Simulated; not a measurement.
# Mg2Fe4O8, PBE: a self-consistent calculation at fixed positions

Program: an electronic-structure code (development build), plane waves with its own PAW datasets. The cell is strained, with displaced atoms. It was generated, and needn't be a real material.

## Input

Lengths are in Å, energies in eV and positions fractional. Keys for the starting density, mixing and convergence are left out.

```yaml
crystal:
  lattice:
    - [-0.006077, 4.23207, 4.302693]
    - [4.238733, 0.027648, 4.268967]
    - [4.271244, 4.230855, -0.004862]
  atoms:
    - { symbol: Mg, position: [0.002189, 0.995356, 0.999187] }
    - { symbol: Mg, position: [0.241515, 0.248939, 0.259081] }
    - { symbol: Fe, position: [0.631769, 0.610265, 0.63414] }
    - { symbol: Fe, position: [0.130455, 0.625186, 0.623005] }
    - { symbol: Fe, position: [0.62197, 0.625607, 0.138356] }
    - { symbol: Fe, position: [0.613275, 0.125729, 0.621067] }
    - { symbol: O, position: [0.379209, 0.382054, 0.36907] }
    - { symbol: O, position: [0.37769, 0.884048, 0.865435] }
    - { symbol: O, position: [0.373597, 0.381667, 0.869884] }
    - { symbol: O, position: [0.884474, 0.375944, 0.869239] }
    - { symbol: O, position: [0.86484, 0.38582, 0.36958] }
    - { symbol: O, position: [0.876017, 0.878472, 0.876008] }
    - { symbol: O, position: [0.395134, 0.865147, 0.373992] }
    - { symbol: O, position: [0.879512, 0.871633, 0.38689] }
kpoints:
  mp_grid: { grid: [4, 4, 4], shift: [0.5, 0.0, 0.5] }
magnetization:
  spin_polarized: false
scf:
  occupations: { method: fermi_dirac, width: 0.0513 }
  lower_state_search: "off"
hamiltonian:
  pseudopotentials: { kind: paw }
  xc: pbe
total_charge: 2
basis:
  ecutwfc: 420
```

## Result

- Free energy: -26323.4787 eV per cell, -1880.2485 eV per atom (its zero depends on the PAW datasets)
- Energy extrapolated to zero smearing: -26323.3446 eV per cell
- Valence electrons: 130
- k-points at the start of the run: 32
- Spin: not polarised

Electrons near each atom are the smooth valence density's integral over a sphere (radii in Å: Mg 1.40, Fe 1.40, O 0.95). The spheres may overlap, only waves up to 11 Å⁻¹ are summed, and the values aren't ionic charges.

| Atom | Electrons |
|---|---|
| Mg 1 | 10.47 |
| Mg 2 | 10.22 |
| Fe 3 | 15.43 |
| Fe 4 | 15.42 |
| Fe 5 | 15.47 |
| Fe 6 | 15.43 |
| O 7 | 5.55 |
| O 8 | 5.53 |
| O 9 | 5.52 |
| O 10 | 5.53 |
| O 11 | 5.56 |
| O 12 | 5.53 |
| O 13 | 5.54 |
| O 14 | 5.53 |

Long-wave Fourier components of the smooth valence density, as its integral over the cell times exp(-iG·r), in electrons:

| h k l | d, Å | Re | Im |
|---|---|---|---|
| 1 0 0 | 4.928 | -11.7 | 10.5 |
| 0 0 1 | 4.926 | -12.4 | 10.9 |
| 1 1 1 | 4.919 | -11.1 | -11.1 |
| 0 1 0 | 4.876 | -12.3 | 10.8 |
| 1 1 0 | 4.288 | 0.08 | -0.36 |
| 0 1 1 | 4.258 | 2.04 | 0.66 |
| 1 0 1 | 4.218 | 2.30 | 0.10 |
| 1 0 -1 | 3.035 | 14.2 | -0.48 |
| 2 1 1 | 3.017 | 14.0 | 1.47 |
| 1 2 1 | 3.008 | 14.2 | -2.85 |
| 1 1 2 | 3.006 | 14.3 | 4.50 |
| 0 1 -1 | 2.997 | 14.1 | 0.00 |
| 1 -1 0 | 2.987 | 14.2 | -1.28 |
| 2 1 0 | 2.590 | 22.3 | 20.5 |

This state isn't known to be the ground state.
